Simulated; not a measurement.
# Ru5Nd, PBEsol: a self-consistent calculation at fixed positions

Program: an electronic-structure code (development build), plane waves with its own PAW datasets. The cell is a known structure type with other elements put in, at an estimated volume. It was generated, and needn't be a real material.

## Input

Lengths are in Å, energies in eV and positions fractional. Keys for the starting density, mixing and convergence are left out.

```yaml
crystal:
  lattice:
    - [5.14918314, 0.0, 0.0]
    - [-2.57459157, 4.4593265, 0.0]
    - [0.0, 0.0, 4.20506019]
  atoms:
    - { symbol: Ru, position: [0.3333, 0.6667, 0.0], spin: 2, spin_axis: [0.0, 0.0, 1.0] }
    - { symbol: Ru, position: [0.6666, 0.3333, 0.0], spin: -2, spin_axis: [0.0, 0.0, 1.0] }
    - { symbol: Nd, position: [0.0, 0.0, 0.0], spin: 3, spin_axis: [0.0, 0.0, 1.0] }
    - { symbol: Ru, position: [0.5, 0.0, 0.5], spin: -2, spin_axis: [0.0, 0.0, 1.0] }
    - { symbol: Ru, position: [0.5, 0.5, 0.5], spin: 2, spin_axis: [0.0, 0.0, 1.0] }
    - { symbol: Ru, position: [0.0, 0.5, 0.5], spin: -2, spin_axis: [0.0, 0.0, 1.0] }
kpoints:
  mp_grid: { grid: [4, 4, 4], shift: [0.0, 0.0, 0.5] }
magnetization:
  noncollinear: true
  spin_orbit: false
scf:
  occupations: { method: fermi_dirac }
hamiltonian:
  pseudopotentials: { kind: paw }
  xc: pbesol
basis:
  ecutwfc: 420
```

## Result

- Free energy: -36316.8807 eV per cell, -6052.8135 eV per atom (its zero depends on the PAW datasets)
- Energy extrapolated to zero smearing: -36316.6328 eV per cell
- Valence electrons: 94
- k-points at the start of the run: 20
- Spin: spinor wavefunctions
- Total spin moment of the cell: about (0.0, 0.0, 2.5) μB

Electrons near each atom are the smooth valence density's integral over a sphere (radii in Å: Ru 1.40, Nd 1.40). The spheres may overlap, only waves up to 11 Å⁻¹ are summed, and the values aren't ionic charges. The spin moments are the program's own, under a smooth weight round each atom that overlaps its neighbours', so an atom can show some of a neighbour's spin and they needn't add up to the total.

| Atom | Electrons | Spin moment (x, y, z), μB |
|---|---|---|
| Ru 1 | 15.45 | 0.00, 0.00, -0.15 |
| Ru 2 | 15.45 | 0.00, 0.00, -0.15 |
| Nd 3 | 11.67 | 0.00, 0.00, 2.80 |
| Ru 4 | 15.51 | 0.00, 0.00, -0.09 |
| Ru 5 | 15.51 | 0.00, 0.00, -0.09 |
| Ru 6 | 15.51 | 0.00, 0.00, -0.09 |

Long-wave Fourier components of the smooth valence density, as its integral over the cell times exp(-iG·r), in electrons:

| h k l | d, Å | Re | Im |
|---|---|---|---|
| 0 1 0 | 4.459 | -15.4 | 0.00 |
| 1 0 0 | 4.459 | -15.5 | 0.00 |
| 1 -1 0 | 4.459 | -15.5 | 0.00 |
| 0 0 1 | 4.205 | -2.98 | 0.00 |
| 0 1 1 | 3.059 | 6.68 | 0.00 |
| 0 1 -1 | 3.059 | 6.68 | 0.00 |
| 1 0 1 | 3.059 | 6.67 | 0.00 |
| 1 0 -1 | 3.059 | 6.67 | 0.00 |
| 1 -1 1 | 3.059 | 6.67 | 0.00 |
| 1 -1 -1 | 3.059 | 6.67 | 0.00 |
| 1 1 0 | 2.575 | 13.3 | 0.01 |
| 1 -2 0 | 2.575 | 13.3 | 0.01 |
| 2 -1 0 | 2.575 | 13.3 | 0.01 |
| 0 2 0 | 2.230 | 17.6 | 0.00 |

This state isn't known to be the ground state. An open f shell has many self-consistent states, and a run often ends in a higher one.
